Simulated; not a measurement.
# Co2O2CaP2, PBE: a self-consistent calculation at fixed positions

Program: an electronic-structure code (development build), plane waves with its own PAW datasets. The cell is a known structure type with other elements put in, then strained and with its atoms displaced. It was generated, and needn't be a real material.

## Input

Lengths are in Å, energies in eV and positions fractional. Keys for the starting density, mixing and convergence are left out.

```yaml
crystal:
  lattice:
    - [2.491516, 4.360415, -0.030669]
    - [-2.570253, 4.405874, 0.000217]
    - [-0.045732, -0.026033, 7.590519]
  atoms:
    - { symbol: Co, position: [0.609588, 0.688853, 0.702663] }
    - { symbol: Co, position: [0.377163, 0.319992, 0.299688] }
    - { symbol: O, position: [0.664686, 0.664892, 0.460263] }
    - { symbol: O, position: [0.313264, 0.324258, 0.53905] }
    - { symbol: Ca, position: [0.01534, 0.989519, 0.990033] }
    - { symbol: P, position: [0.672774, 0.633645, 0.258575] }
    - { symbol: P, position: [0.349995, 0.330249, 0.755817] }
kpoints:
  mp_grid: { grid: [4, 4, 3], shift: [0.0, 0.0, 0.5] }
magnetization:
  spin_polarized: false
scf:
  occupations: { method: fermi_dirac }
  lower_state_search: "off"
hamiltonian:
  pseudopotentials: { kind: paw }
  xc: pbe
basis:
  ecutwfc: 420
```

## Result

- Free energy: -14709.8153 eV per cell, -2101.4022 eV per atom (its zero depends on the PAW datasets)
- Energy extrapolated to zero smearing: -14709.5735 eV per cell
- Valence electrons: 66
- k-points at the start of the run: 26
- Spin: not polarised

Electrons near each atom are the smooth valence density's integral over a sphere (radii in Å: Co 1.39, O 0.95, Ca 1.40, P 1.39). The spheres may overlap, only waves up to 11 Å⁻¹ are summed, and the values aren't ionic charges.

| Atom | Electrons |
|---|---|
| Co 1 | 16.25 |
| Co 2 | 16.28 |
| O 3 | 5.83 |
| O 4 | 5.72 |
| Ca 5 | 8.23 |
| P 6 | 5.41 |
| P 7 | 4.90 |

Long-wave Fourier components of the smooth valence density, as its integral over the cell times exp(-iG·r), in electrons:

| h k l | d, Å | Re | Im |
|---|---|---|---|
| 0 0 1 | 7.590 | -12.2 | 0.62 |
| 0 1 0 | 4.417 | -13.1 | 0.22 |
| 1 1 0 | 4.383 | -10.2 | -1.04 |
| 1 0 0 | 4.349 | -22.4 | -1.71 |
| 0 1 1 | 3.830 | -3.51 | 2.13 |
| 1 1 -1 | 3.807 | -3.96 | 0.08 |
| 0 1 -1 | 3.806 | 32.5 | -1.11 |
| 1 0 -1 | 3.796 | 28.0 | 0.41 |
| 0 0 2 | 3.795 | -12.6 | 1.68 |
| 1 1 1 | 3.784 | 33.0 | 0.76 |
| 1 0 1 | 3.751 | 5.69 | -0.65 |
| 0 1 2 | 2.889 | 20.9 | -0.11 |
| 1 0 -2 | 2.879 | 12.7 | -0.82 |
| 1 1 -2 | 2.879 | 18.5 | -0.89 |

This state isn't known to be the ground state.
